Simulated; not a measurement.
# SmS, PBE: a self-consistent calculation at fixed positions

Program: an electronic-structure code (development build), plane waves with its own PAW datasets. The cell is a known structure type with other elements put in, then strained and with its atoms displaced. It was generated, and needn't be a real material.

## Input

Lengths are in Å, energies in eV and positions fractional. Keys for the starting density, mixing and convergence are left out.

```yaml
crystal:
  lattice:
    - [0.007421, 2.870823, 2.866726]
    - [2.880594, -0.000269, 2.874416]
    - [2.881153, 2.879072, -0.000828]
  atoms:
    - { symbol: Sm, position: [0.04387, 0.978638, 0.966519] }
    - { symbol: S, position: [0.536857, 0.491759, 0.49393] }
kpoints:
  mp_grid: { grid: [5, 5, 5], shift: [0.0, 0.5, 0.0] }
magnetization:
  spin_polarized: false
scf:
  occupations: { method: fermi_dirac }
  lower_state_search: "off"
hamiltonian:
  pseudopotentials: { kind: paw }
  xc: pbe
basis:
  ecutwfc: 420
```

## Result

- Free energy: -9146.4641 eV per cell, -4573.2320 eV per atom (its zero depends on the PAW datasets)
- Energy extrapolated to zero smearing: -9146.0759 eV per cell
- Valence electrons: 22
- k-points at the start of the run: 63
- Spin: not polarised

Electrons near each atom are the smooth valence density's integral over a sphere (radii in Å: Sm 1.40, S 1.32). The spheres may overlap, only waves up to 11 Å⁻¹ are summed, and the values aren't ionic charges.

| Atom | Electrons |
|---|---|
| Sm 1 | 13.73 |
| S 2 | 5.43 |

Long-wave Fourier components of the smooth valence density, as its integral over the cell times exp(-iG·r), in electrons:

| h k l | d, Å | Re | Im |
|---|---|---|---|
| 0 0 1 | 3.323 | 6.19 | 1.88 |
| 0 1 0 | 3.322 | 6.31 | 1.12 |
| 1 1 1 | 3.321 | 6.40 | 1.11 |
| 1 0 0 | 3.310 | 6.11 | -1.87 |
| 0 1 1 | 2.877 | 10.3 | 3.03 |
| 1 0 1 | 2.875 | 10.7 | -1.02 |
| 1 1 0 | 2.871 | 10.6 | -1.61 |
| 1 1 2 | 2.037 | 5.94 | 1.36 |
| 1 2 1 | 2.035 | 6.02 | 0.98 |
| 0 1 -1 | 2.035 | 6.12 | -0.39 |
| 1 -1 0 | 2.031 | 5.64 | -2.33 |
| 1 0 -1 | 2.030 | 5.46 | -2.68 |
| 2 1 1 | 2.029 | 5.93 | -1.39 |
| 1 2 2 | 1.736 | 3.28 | 1.58 |

This state isn't known to be the ground state.
